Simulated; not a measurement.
# AuCd, LDA: a self-consistent calculation at fixed positions

Program: an electronic-structure code (development build), plane waves with its own PAW datasets. The cell matches entry 9008803 of the Crystallography Open Database, at 0.982 times its volume per atom.

## Input

Lengths are in Å, energies in eV and positions fractional. Keys for the starting density, mixing and convergence are left out.

```yaml
crystal:
  lattice:
    - [3.31960842, 0.0, 0.0]
    - [0.0, 3.31960842, 0.0]
    - [0.0, 0.0, 3.31960842]
  atoms:
    - { symbol: Au, position: [0.0, 0.0, 0.0] }
    - { symbol: Cd, position: [0.5, 0.5, 0.5] }
kpoints:
  mp_grid: { grid: [5, 5, 5], shift: [0.5, 0.5, 0.5] }
magnetization:
  spin_polarized: false
scf:
  occupations: { method: gaussian, width: 0.021 }
hamiltonian:
  pseudopotentials: { kind: paw }
  xc: lda
basis:
  ecutwfc: 420
```

## Result

- Free energy: -20983.1527 eV per cell, -10491.5764 eV per atom (its zero depends on the PAW datasets)
- Energy extrapolated to zero smearing: -20983.1517 eV per cell
- Valence electrons: 39
- k-points at the start of the run: 10
- Spin: not polarised

Electrons near each atom are the smooth valence density's integral over a sphere (radii in Å: Au 1.40, Cd 1.40). The spheres may overlap, only waves up to 11 Å⁻¹ are summed, and the values aren't ionic charges.

| Atom | Electrons |
|---|---|
| Au 1 | 17.84 |
| Cd 2 | 18.83 |

Long-wave Fourier components of the smooth valence density, as its integral over the cell times exp(-iG·r), in electrons:

| h k l | d, Å | Re | Im |
|---|---|---|---|
| 0 0 1 | 3.320 | -1.60 | 0.00 |
| 0 1 0 | 3.320 | -1.60 | 0.00 |
| 1 0 0 | 3.320 | -1.60 | 0.00 |
| 0 1 1 | 2.347 | 19.9 | 0.00 |
| 0 1 -1 | 2.347 | 19.9 | 0.00 |
| 1 0 1 | 2.347 | 19.9 | 0.00 |
| 1 0 -1 | 2.347 | 19.9 | 0.00 |
| 1 1 0 | 2.347 | 19.9 | 0.00 |
| 1 -1 0 | 2.347 | 19.9 | 0.00 |
| 1 1 1 | 1.917 | -2.21 | 0.00 |
| 1 1 -1 | 1.917 | -2.21 | 0.00 |
| 1 -1 1 | 1.917 | -2.21 | 0.00 |
| 1 -1 -1 | 1.917 | -2.21 | 0.00 |
| 0 0 2 | 1.660 | 11.9 | 0.00 |

This state isn't known to be the ground state.
